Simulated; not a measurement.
# Ru3S2Sn2, PBE +U: a self-consistent calculation at fixed positions

Program: an electronic-structure code (development build), plane waves with its own PAW datasets. The cell is a known structure type with other elements put in, at an estimated volume. It was generated, and needn't be a real material.

## Input

Lengths are in Å, energies in eV and positions fractional. Keys for the starting density, mixing and convergence are left out.

```yaml
crystal:
  lattice:
    - [2.744951, 4.75439, 0.0]
    - [-2.744951, 4.75439, 0.0]
    - [0.0, -3.16959, 4.484024]
  atoms:
    - { symbol: Ru, position: [0.0, 0.0, 0.5], spin: 2, spin_axis: [0.28865, -0.1665, 0.94285] }
    - { symbol: Ru, position: [0.5, 0.0, 0.5], spin: 2, spin_axis: [0.18899, 0.76369, -0.6173] }
    - { symbol: Ru, position: [0.0, 0.5, 0.5], spin: 2, spin_axis: [0.28865, -0.1665, 0.94285] }
    - { symbol: S, position: [0.283, 0.283, 0.849] }
    - { symbol: S, position: [0.717, 0.717, 0.151] }
    - { symbol: Sn, position: [0.5, 0.5, 0.5] }
    - { symbol: Sn, position: [0.0, 0.0, 0.0] }
kpoints:
  mp_grid: { grid: [4, 4, 4], shift: [0.0, 0.0, 0.0] }
magnetization:
  noncollinear: true
  spin_orbit: false
scf:
  occupations: { method: gaussian, width: 0.161 }
hamiltonian:
  pseudopotentials: { kind: paw }
  xc: pbe
  hubbard:
    projectors: all-electron-ortho-atomic
    sites: [{ species: Ru, l: d, u_eff: 2.15 }]
basis:
  ecutwfc: 420
```

## Result

- Free energy: -31484.1826 eV per cell, -4497.7404 eV per atom (its zero depends on the PAW datasets)
- Energy extrapolated to zero smearing: -31484.1679 eV per cell
- Valence electrons: 88
- k-points at the start of the run: 36
- Spin: spinor wavefunctions
- Total spin moment of the cell: about (0.3, -0.4, 1.4) μB

Electrons near each atom are the smooth valence density's integral over a sphere (radii in Å: Ru 1.40, S 1.32, Sn 1.40). The spheres may overlap, only waves up to 11 Å⁻¹ are summed, and the values aren't ionic charges. The spin moments are the program's own, under a smooth weight round each atom that overlaps its neighbours', so an atom can show some of a neighbour's spin and they needn't add up to the total.

| Atom | Electrons | Spin moment (x, y, z), μB |
|---|---|---|
| Ru 1 | 15.69 | 0.10, -0.11, 0.39 |
| Ru 2 | 15.69 | 0.10, -0.11, 0.39 |
| Ru 3 | 15.69 | 0.10, -0.11, 0.39 |
| S 4 | 5.82 | 0.00, -0.01, 0.02 |
| S 5 | 5.82 | 0.00, -0.01, 0.02 |
| Sn 6 | 12.34 | 0.00, 0.00, 0.01 |
| Sn 7 | 12.30 | 0.00, 0.00, 0.01 |

Eigenvalues of the Hubbard occupation matrices (spin and orbital together):

- Ru 1 4d: 0.50 0.61 0.62 0.70 0.75 0.78 0.81 0.90 0.93 0.94
- Ru 2 4d: 0.50 0.61 0.62 0.70 0.75 0.78 0.81 0.90 0.93 0.94
- Ru 3 4d: 0.50 0.61 0.62 0.70 0.75 0.78 0.81 0.90 0.93 0.94

Long-wave Fourier components of the smooth valence density, as its integral over the cell times exp(-iG·r), in electrons:

| h k l | d, Å | Re | Im |
|---|---|---|---|
| 0 0 1 | 4.484 | -33.1 | 0.00 |
| 0 1 0 | 4.483 | 10.9 | 0.00 |
| 1 0 0 | 4.483 | 10.9 | 0.00 |
| 1 1 -1 | 4.483 | 10.9 | 0.00 |
| 1 1 0 | 3.882 | 1.22 | 0.00 |
| 0 1 -1 | 3.882 | 1.22 | 0.00 |
| 1 0 -1 | 3.882 | 1.22 | 0.00 |
| 0 1 1 | 2.746 | 9.02 | 0.00 |
| 1 0 1 | 2.746 | 9.02 | 0.00 |
| 1 1 -2 | 2.746 | 9.02 | 0.00 |
| 1 -1 0 | 2.745 | 10.3 | 0.00 |
| 1 2 -1 | 2.745 | 10.3 | 0.00 |
| 2 1 -1 | 2.745 | 10.3 | 0.00 |
| 1 1 1 | 2.341 | 4.60 | 0.00 |

This state isn't known to be the ground state.
